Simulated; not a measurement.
# Pb2Si4C8, a composed functional: a self-consistent calculation at fixed positions

Program: an electronic-structure code (development build), plane waves with its own PAW datasets. The cell is a known structure type with other elements put in, then strained and with its atoms displaced. It was generated, and needn't be a real material.

## Input

Lengths are in Å, energies in eV and positions fractional. Keys for the starting density, mixing and convergence are left out.

```yaml
crystal:
  lattice:
    - [-8.384352, -0.180048, -0.076643]
    - [0.046656, 0.056518, 5.09245]
    - [0.122265, 4.485599, 2.597243]
  atoms:
    - { symbol: Pb, position: [0.750681, 0.965969, 0.056295] }
    - { symbol: Pb, position: [0.245887, 0.020432, 0.951951] }
    - { symbol: Si, position: [0.947707, 0.293881, 0.345162] }
    - { symbol: Si, position: [0.056834, 0.624492, 0.663842] }
    - { symbol: Si, position: [0.55556, 0.288097, 0.351274] }
    - { symbol: Si, position: [0.45112, 0.623342, 0.655271] }
    - { symbol: C, position: [0.93935, 0.62993, 0.367144] }
    - { symbol: C, position: [0.053722, 0.99042, 0.63825] }
    - { symbol: C, position: [0.560636, 0.624653, 0.367106] }
    - { symbol: C, position: [0.433699, 0.995624, 0.635954] }
    - { symbol: C, position: [0.996972, 0.329642, 0.993119] }
    - { symbol: C, position: [0.500464, 0.32534, 0.001653] }
    - { symbol: C, position: [0.755344, 0.132657, 0.38092] }
    - { symbol: C, position: [0.250385, 0.511786, 0.618733] }
kpoints:
  mp_grid: { grid: [2, 4, 4], shift: [0.5, 0.5, 0.0] }
magnetization:
  spin_polarized: false
scf:
  occupations: { method: fermi_dirac }
  lower_state_search: "off"
hamiltonian:
  pseudopotentials: { kind: paw }
  xc: { exchange: { rpbe: 0.51, rpw86: 0.49 }, correlation: pbe }
basis:
  ecutwfc: 420
```

## Result

- Free energy: -28488.1054 eV per cell, -2034.8647 eV per atom (its zero depends on the PAW datasets)
- Energy extrapolated to zero smearing: -28487.9517 eV per cell
- Valence electrons: 76
- k-points at the start of the run: 16
- Spin: not polarised

Electrons near each atom are the smooth valence density's integral over a sphere (radii in Å: Pb 1.40, Si 1.40, C 1.06). The spheres may overlap, only waves up to 11 Å⁻¹ are summed, and the values aren't ionic charges.

| Atom | Electrons |
|---|---|
| Pb 1 | 12.12 |
| Pb 2 | 12.11 |
| Si 3 | 5.29 |
| Si 4 | 5.36 |
| Si 5 | 5.14 |
| Si 6 | 5.21 |
| C 7 | 3.96 |
| C 8 | 3.95 |
| C 9 | 3.94 |
| C 10 | 3.81 |
| C 11 | 3.94 |
| C 12 | 3.96 |
| C 13 | 3.91 |
| C 14 | 3.94 |

Long-wave Fourier components of the smooth valence density, as its integral over the cell times exp(-iG·r), in electrons:

| h k l | d, Å | Re | Im |
|---|---|---|---|
| 1 0 0 | 8.377 | 0.58 | 0.16 |
| 0 1 1 | 4.462 | 14.5 | -3.48 |
| 0 0 1 | 4.453 | 7.50 | -0.17 |
| 0 1 0 | 4.379 | 13.5 | -3.17 |
| 2 0 0 | 4.189 | -4.05 | 0.05 |
| 1 0 -1 | 4.005 | -15.4 | -0.45 |
| 1 -1 -1 | 4.000 | 0.14 | -1.84 |
| 1 1 0 | 3.890 | 0.29 | 1.71 |
| 1 1 1 | 3.879 | -0.06 | -1.80 |
| 1 -1 0 | 3.871 | 0.56 | 1.53 |
| 1 0 1 | 3.864 | 15.6 | 0.02 |
| 2 0 -1 | 3.119 | -12.9 | -1.10 |
| 2 -1 -1 | 3.112 | -17.1 | 0.17 |
| 2 1 0 | 3.036 | -16.9 | -1.05 |

This state isn't known to be the ground state.
